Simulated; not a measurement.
# K4P6, a composed functional: a self-consistent calculation at fixed positions

Program: an electronic-structure code (development build), plane waves with its own PAW datasets. The cell is a known structure type with other elements put in, at an estimated volume. It was generated, and needn't be a real material.

## Input

Lengths are in Å, energies in eV and positions fractional. Keys for the starting density, mixing and convergence are left out.

```yaml
crystal:
  lattice:
    - [-4.70913, 0.0, 4.400919]
    - [4.70913, 0.0, 4.400919]
    - [0.0, 7.145511, 4.400919]
  atoms:
    - { symbol: K, position: [0.718, 0.282, 0.0] }
    - { symbol: K, position: [0.282, 0.718, 0.0] }
    - { symbol: K, position: [0.75, 0.25, 0.5] }
    - { symbol: K, position: [0.25, 0.75, 0.5] }
    - { symbol: P, position: [0.1333, 0.1333, 0.147] }
    - { symbol: P, position: [0.2803, 0.2803, 0.853] }
    - { symbol: P, position: [0.8667, 0.8667, 0.853] }
    - { symbol: P, position: [0.7197, 0.7197, 0.147] }
    - { symbol: P, position: [0.8519, 0.8519, 0.2962] }
    - { symbol: P, position: [0.1481, 0.1481, 0.7038] }
kpoints:
  mp_grid: { grid: [3, 3, 3], shift: [0.5, 0.5, 0.0] }
magnetization:
  spin_polarized: false
scf:
  occupations: { method: fermi_dirac, width: 0.0252 }
  lower_state_search: "off"
hamiltonian:
  pseudopotentials: { kind: paw }
  xc: { exchange: r2scan, correlation: pbe }
basis:
  ecutwfc: 500
```

## Result

- Free energy: -10731.2112 eV per cell, -1073.1211 eV per atom (its zero depends on the PAW datasets)
- Energy extrapolated to zero smearing: -10731.2112 eV per cell
- Valence electrons: 66
- k-points at the start of the run: 8
- Spin: not polarised

Electrons near each atom are the smooth valence density's integral over a sphere (radii in Å: K 1.40, P 1.39). The spheres may overlap, only waves up to 11 Å⁻¹ are summed, and the values aren't ionic charges.

| Atom | Electrons |
|---|---|
| K 1 | 7.84 |
| K 2 | 7.84 |
| K 3 | 7.82 |
| K 4 | 7.82 |
| P 5 | 4.86 |
| P 6 | 4.86 |
| P 7 | 4.86 |
| P 8 | 4.86 |
| P 9 | 4.84 |
| P 10 | 4.84 |

Long-wave Fourier components of the smooth valence density, as its integral over the cell times exp(-iG·r), in electrons:

| h k l | d, Å | Re | Im |
|---|---|---|---|
| 0 0 1 | 7.146 | 7.82 | 0.00 |
| 0 1 0 | 5.864 | 5.42 | 0.00 |
| 0 1 1 | 5.864 | 5.42 | 0.00 |
| 1 0 0 | 5.864 | 5.42 | 0.00 |
| 1 0 1 | 5.864 | 5.42 | 0.00 |
| 1 -1 0 | 4.709 | -5.93 | 0.00 |
| 1 1 1 | 4.401 | -4.73 | 0.00 |
| 1 -1 1 | 3.932 | 5.86 | 0.00 |
| 1 -1 -1 | 3.932 | 5.86 | 0.00 |
| 0 1 2 | 3.828 | -6.98 | 0.00 |
| 0 1 -1 | 3.828 | -6.98 | 0.00 |
| 1 0 2 | 3.828 | -6.98 | 0.00 |
| 1 0 -1 | 3.828 | -6.98 | 0.00 |
| 1 1 0 | 3.747 | 16.6 | 0.00 |

This state isn't known to be the ground state.
